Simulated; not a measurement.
# Bi2O9SrTa2, revPBE: a self-consistent calculation at fixed positions

Program: an electronic-structure code (development build), plane waves with its own PAW datasets. The cell is strained, with displaced atoms. It was generated, and needn't be a real material.

## Input

Lengths are in Å, energies in eV and positions fractional. Keys for the starting density, mixing and convergence are left out.

```yaml
crystal:
  lattice:
    - [-1.89613844, 2.4656684, 12.37548255]
    - [1.98308412, -1.45939, 12.23188938]
    - [1.88239354, 1.4456451, -12.21830909]
  atoms:
    - { symbol: Bi, position: [0.19681768, 0.21336787, 0.00619633] }
    - { symbol: Bi, position: [0.81484181, 0.8125565, 0.03000706] }
    - { symbol: O, position: [0.49213775, 0.51427473, 0.00631602] }
    - { symbol: O, position: [0.36162687, 0.33412248, 0.99676455] }
    - { symbol: O, position: [0.64140515, 0.64605166, 0.98328385] }
    - { symbol: Sr, position: [0.98942365, 0.99214081, 0.98055441] }
    - { symbol: O, position: [0.71902387, 0.24927108, 0.46947589] }
    - { symbol: O, position: [0.26608148, 0.73228673, 0.49997175] }
    - { symbol: O, position: [0.56663305, 0.064374, 0.47960437] }
    - { symbol: O, position: [0.06460886, 0.56666102, 0.48531083] }
    - { symbol: O, position: [0.4346199, 0.94569141, 0.53054498] }
    - { symbol: O, position: [0.91695189, 0.43291038, 0.5057861] }
    - { symbol: Ta, position: [0.40716516, 0.41363971, 0.98818878] }
    - { symbol: Ta, position: [0.58062791, 0.59719164, 0.00117723] }
kpoints:
  mp_grid: { grid: [5, 5, 7], shift: [0.5, 0.0, 0.5] }
magnetization:
  spin_polarized: false
scf:
  occupations: { method: cold, width: 0.0492 }
  lower_state_search: "off"
hamiltonian:
  pseudopotentials: { kind: paw }
  xc: revpbe
basis:
  ecutwfc: 420
```

## Result

- Free energy: -53370.1492 eV per cell, -3812.1535 eV per atom (its zero depends on the PAW datasets)
- Energy extrapolated to zero smearing: -53370.1497 eV per cell
- Valence electrons: 120
- k-points at the start of the run: 88
- Spin: not polarised

Electrons near each atom are the smooth valence density's integral over a sphere (radii in Å: Bi 1.40, O 0.95, Sr 1.40, Ta 1.40). The spheres may overlap, only waves up to 11 Å⁻¹ are summed, and the values aren't ionic charges.

| Atom | Electrons |
|---|---|
| Bi 1 | 12.65 |
| Bi 2 | 12.59 |
| O 3 | 5.77 |
| O 4 | 5.96 |
| O 5 | 6.10 |
| Sr 6 | 8.11 |
| O 7 | 5.70 |
| O 8 | 5.71 |
| O 9 | 5.86 |
| O 10 | 5.82 |
| O 11 | 5.88 |
| O 12 | 5.84 |
| Ta 13 | 13.03 |
| Ta 14 | 13.18 |

Long-wave Fourier components of the smooth valence density, as the integral over the cell of the density times exp(-iG·r), in electrons:

| h k l | d, Å | Re | Im |
|---|---|---|---|
| 1 1 -1 | 12.273 | 1.90 | -0.14 |
| 2 2 -2 | 6.137 | 5.51 | 0.67 |
| 3 3 -3 | 4.091 | -21.9 | -0.10 |
| 1 0 0 | 3.902 | -14.5 | -0.10 |
| 0 1 0 | 3.823 | -12.9 | 0.02 |
| 1 0 -1 | 3.814 | -13.7 | -0.07 |
| 0 1 -1 | 3.806 | -12.2 | 0.58 |
| 2 1 -1 | 3.638 | -3.51 | 0.77 |
| 1 2 -1 | 3.505 | -1.86 | 2.20 |
| 2 1 -2 | 3.485 | -4.95 | -2.59 |
| 1 2 -2 | 3.416 | -3.54 | -0.63 |
| 3 2 -2 | 3.183 | 27.9 | -1.90 |
| 4 4 -4 | 3.068 | -10.9 | 0.11 |
| 2 3 -2 | 3.048 | 27.2 | -1.32 |

This state isn't known to be the ground state.
